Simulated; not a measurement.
# I2Si4Sn2Bi2, Hartree-Fock: a self-consistent calculation at fixed positions

Program: an electronic-structure code (development build), plane waves with its own PAW datasets. The cell is a known structure type with other elements put in, at an estimated volume. It was generated, and needn't be a real material.

## Input

Lengths are in Å, energies in eV and positions fractional. Keys for the starting density, mixing and convergence are left out.

```yaml
crystal:
  lattice:
    - [6.113591, 0.0, 0.0]
    - [3.056796, -7.045262, 0.0]
    - [0.0, 0.0, -5.972003]
  atoms:
    - { symbol: I, position: [0.7445, 0.511, 0.75] }
    - { symbol: I, position: [0.2555, 0.489, 0.25] }
    - { symbol: Si, position: [0.247, 0.0, 0.0] }
    - { symbol: Si, position: [0.753, 0.0, 0.5] }
    - { symbol: Si, position: [0.753, 0.0, 0.0] }
    - { symbol: Si, position: [0.247, 0.0, 0.5] }
    - { symbol: Sn, position: [0.405, 0.19, 0.75] }
    - { symbol: Sn, position: [0.595, 0.81, 0.25] }
    - { symbol: Bi, position: [0.0739, 0.8522, 0.75] }
    - { symbol: Bi, position: [0.9261, 0.1478, 0.25] }
kpoints:
  mp_grid: { grid: [2, 2, 2], shift: [0, 0, 0] }
magnetization:
  spin_polarized: false
scf:
  occupations: { method: fermi_dirac }
hamiltonian:
  pseudopotentials: { kind: paw }
  xc: hf
basis:
  ecutwfc: 420
```

## Result

The hybrid ran on the mesh above. Its free energy and density were then corrected to a 3×3×3 mesh, by adding the change that a PBE run showed between the two meshes.

- Free energy: -53827.7701 eV per cell, -5382.7770 eV per atom (its zero depends on the PAW datasets)
- Valence electrons: 108
- k-points at the start of the run: 6
- Spin: not polarised

Electrons near each atom are the smooth valence density's integral over a sphere (radii in Å: I 1.40, Si 1.40, Sn 1.40, Bi 1.40). The spheres may overlap, only waves up to 11 Å⁻¹ are summed, and the values aren't ionic charges.

| Atom | Electrons |
|---|---|
| I 1 | 15.09 |
| I 2 | 15.09 |
| Si 3 | 3.77 |
| Si 4 | 3.77 |
| Si 5 | 3.77 |
| Si 6 | 3.77 |
| Sn 7 | 12.36 |
| Sn 8 | 12.36 |
| Bi 9 | 13.48 |
| Bi 10 | 13.48 |

Long-wave Fourier components of the smooth valence density, as its integral over the cell times exp(-iG·r), in electrons:

| h k l | d, Å | Re | Im |
|---|---|---|---|
| 0 1 0 | 7.045 | 6.43 | 0.00 |
| 1 0 0 | 5.608 | 1.70 | 0.00 |
| 1 1 0 | 5.608 | 1.70 | 0.00 |
| 0 1 1 | 4.556 | 0.32 | 0.00 |
| 0 1 -1 | 4.556 | -0.32 | 0.00 |
| 1 0 1 | 4.088 | -4.77 | 0.00 |
| 1 0 -1 | 4.088 | 4.77 | 0.00 |
| 1 1 1 | 4.088 | 4.77 | 0.00 |
| 1 1 -1 | 4.088 | -4.77 | 0.00 |
| 1 2 0 | 3.725 | 9.98 | 0.00 |
| 1 -1 0 | 3.725 | 9.98 | 0.00 |
| 0 2 0 | 3.523 | 10.5 | 0.00 |
| 1 2 1 | 3.160 | -54.1 | 0.00 |
| 1 2 -1 | 3.160 | 54.1 | 0.00 |

This state isn't known to be the ground state.
